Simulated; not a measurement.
# Pb6Sm2, PBE: a self-consistent calculation at fixed positions

Program: an electronic-structure code (development build), plane waves with its own PAW datasets. The cell is disordered. It was generated, and needn't be a real material.

## Input

Lengths are in Å, energies in eV and positions fractional. Keys for the starting density, mixing and convergence are left out.

```yaml
crystal:
  lattice:
    - [5.821564, 0.790469, 0.903303]
    - [1.163766, 6.706299, 0.167977]
    - [-0.48061, -0.43268, 6.588405]
  atoms:
    - { symbol: Pb, position: [0.796417, 0.518366, 0.242897] }
    - { symbol: Pb, position: [0.615581, 0.219227, 0.000656] }
    - { symbol: Pb, position: [0.362358, 0.946164, 0.601274] }
    - { symbol: Pb, position: [0.296159, 0.345726, 0.393995] }
    - { symbol: Pb, position: [0.141717, 0.146491, 0.009865] }
    - { symbol: Pb, position: [0.621275, 0.506356, 0.675267] }
    - { symbol: Sm, position: [0.870931, 0.970843, 0.384817] }
    - { symbol: Sm, position: [0.047865, 0.681195, 0.844543] }
kpoints:
  mp_grid: { grid: [3, 3, 3], shift: [0.0, 0.0, 0.5] }
magnetization:
  spin_polarized: false
scf:
  occupations: { method: fermi_dirac }
  lower_state_search: "off"
hamiltonian:
  pseudopotentials: { kind: paw }
  xc: pbe
basis:
  ecutwfc: 420
```

## Result

- Free energy: -87917.9570 eV per cell, -10989.7446 eV per atom (its zero depends on the PAW datasets)
- Energy extrapolated to zero smearing: -87917.0698 eV per cell
- Valence electrons: 116
- k-points at the start of the run: 14
- Spin: not polarised

Electrons near each atom are the smooth valence density's integral over a sphere (radii in Å: Pb 1.40, Sm 1.40). The spheres may overlap, only waves up to 11 Å⁻¹ are summed, and the values aren't ionic charges.

| Atom | Electrons |
|---|---|
| Pb 1 | 12.14 |
| Pb 2 | 12.15 |
| Pb 3 | 12.14 |
| Pb 4 | 12.08 |
| Pb 5 | 12.16 |
| Pb 6 | 12.13 |
| Sm 7 | 13.69 |
| Sm 8 | 13.67 |

Long-wave Fourier components of the smooth valence density, as its integral over the cell times exp(-iG·r), in electrons:

| h k l | d, Å | Re | Im |
|---|---|---|---|
| 0 0 1 | 6.583 | -2.59 | -0.08 |
| 0 1 0 | 6.471 | -2.09 | -10.5 |
| 1 0 0 | 5.642 | 4.20 | 3.44 |
| 1 1 0 | 5.098 | 0.55 | 1.76 |
| 0 1 -1 | 4.805 | 12.6 | -8.84 |
| 1 0 1 | 4.492 | 20.3 | -6.32 |
| 0 1 1 | 4.446 | -16.4 | -11.8 |
| 1 0 -1 | 4.102 | 0.06 | 9.56 |
| 1 1 1 | 4.074 | 5.58 | 8.76 |
| 1 1 -1 | 3.989 | -2.19 | -4.21 |
| 1 -1 0 | 3.724 | 9.28 | -23.6 |
| 1 -1 1 | 3.398 | -0.51 | -22.8 |
| 0 0 2 | 3.292 | 5.24 | 9.65 |
| 1 2 0 | 3.274 | 2.54 | 3.32 |

This state isn't known to be the ground state.
